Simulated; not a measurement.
# Bi4OsS7, PBEsol: a self-consistent calculation at fixed positions

Program: an electronic-structure code (development build), plane waves with its own PAW datasets. The cell is a known structure type with other elements put in, at an estimated volume. It was generated, and needn't be a real material.

## Input

Lengths are in Å, energies in eV and positions fractional. Keys for the starting density, mixing and convergence are left out.

```yaml
crystal:
  lattice:
    - [0.0, 3.921904, 0.0]
    - [6.379762, -1.960952, 0.0]
    - [2.976685, 0.0, -11.302255]
  atoms:
    - { symbol: Bi, position: [0.12159, 0.24318, 0.07234] }
    - { symbol: Bi, position: [0.87841, 0.75682, 0.92766] }
    - { symbol: Bi, position: [0.3212, 0.6424, 0.33743] }
    - { symbol: Bi, position: [0.6788, 0.3576, 0.66257] }
    - { symbol: Os, position: [0.0, 0.0, 0.5] }
    - { symbol: S, position: [0.969, 0.938, 0.3005] }
    - { symbol: S, position: [0.031, 0.062, 0.6995] }
    - { symbol: S, position: [0.2574, 0.5148, 0.8559] }
    - { symbol: S, position: [0.7426, 0.4852, 0.1441] }
    - { symbol: S, position: [0.351, 0.702, 0.5473] }
    - { symbol: S, position: [0.649, 0.298, 0.4527] }
    - { symbol: S, position: [0.5, 0.0, 0.0] }
kpoints:
  mp_grid: { grid: [5, 3, 2], shift: [0.5, 0.0, 0.5] }
magnetization:
  spin_polarized: false
scf:
  occupations: { method: gaussian, width: 0.1986 }
  lower_state_search: "off"
hamiltonian:
  pseudopotentials: { kind: paw }
  xc: pbesol
basis:
  ecutwfc: 420
```

## Result

- Free energy: -66415.1077 eV per cell, -5534.5923 eV per atom (its zero depends on the PAW datasets)
- Energy extrapolated to zero smearing: -66415.0922 eV per cell
- Valence electrons: 118
- k-points at the start of the run: 15
- Spin: not polarised

Electrons near each atom are the smooth valence density's integral over a sphere (radii in Å: Bi 1.40, Os 1.40, S 1.32). The spheres may overlap, only waves up to 11 Å⁻¹ are summed, and the values aren't ionic charges.

| Atom | Electrons |
|---|---|
| Bi 1 | 12.71 |
| Bi 2 | 12.71 |
| Bi 3 | 12.71 |
| Bi 4 | 12.71 |
| Os 5 | 14.56 |
| S 6 | 5.32 |
| S 7 | 5.32 |
| S 8 | 5.25 |
| S 9 | 5.25 |
| S 10 | 5.25 |
| S 11 | 5.25 |
| S 12 | 5.30 |

Long-wave Fourier components of the smooth valence density, as its integral over the cell times exp(-iG·r), in electrons:

| h k l | d, Å | Re | Im |
|---|---|---|---|
| 0 0 1 | 11.302 | -6.34 | 0.00 |
| 0 1 0 | 6.169 | 0.63 | 0.00 |
| 0 1 1 | 6.109 | -0.23 | 0.00 |
| 0 0 2 | 5.651 | 20.0 | 0.00 |
| 0 1 -1 | 4.914 | -10.8 | 0.00 |
| 0 1 2 | 4.824 | -13.8 | 0.00 |
| 0 0 3 | 3.767 | 10.5 | 0.00 |
| 1 0 0 | 3.738 | 15.3 | 0.00 |
| 1 -1 0 | 3.738 | 15.3 | 0.00 |
| 0 1 -2 | 3.722 | 41.8 | 0.00 |
| 0 1 3 | 3.656 | -30.1 | 0.00 |
| 1 0 1 | 3.633 | -8.09 | 0.00 |
| 1 -1 -1 | 3.633 | -8.09 | 0.00 |
| 1 0 -1 | 3.470 | 15.0 | 0.00 |

This state isn't known to be the ground state.
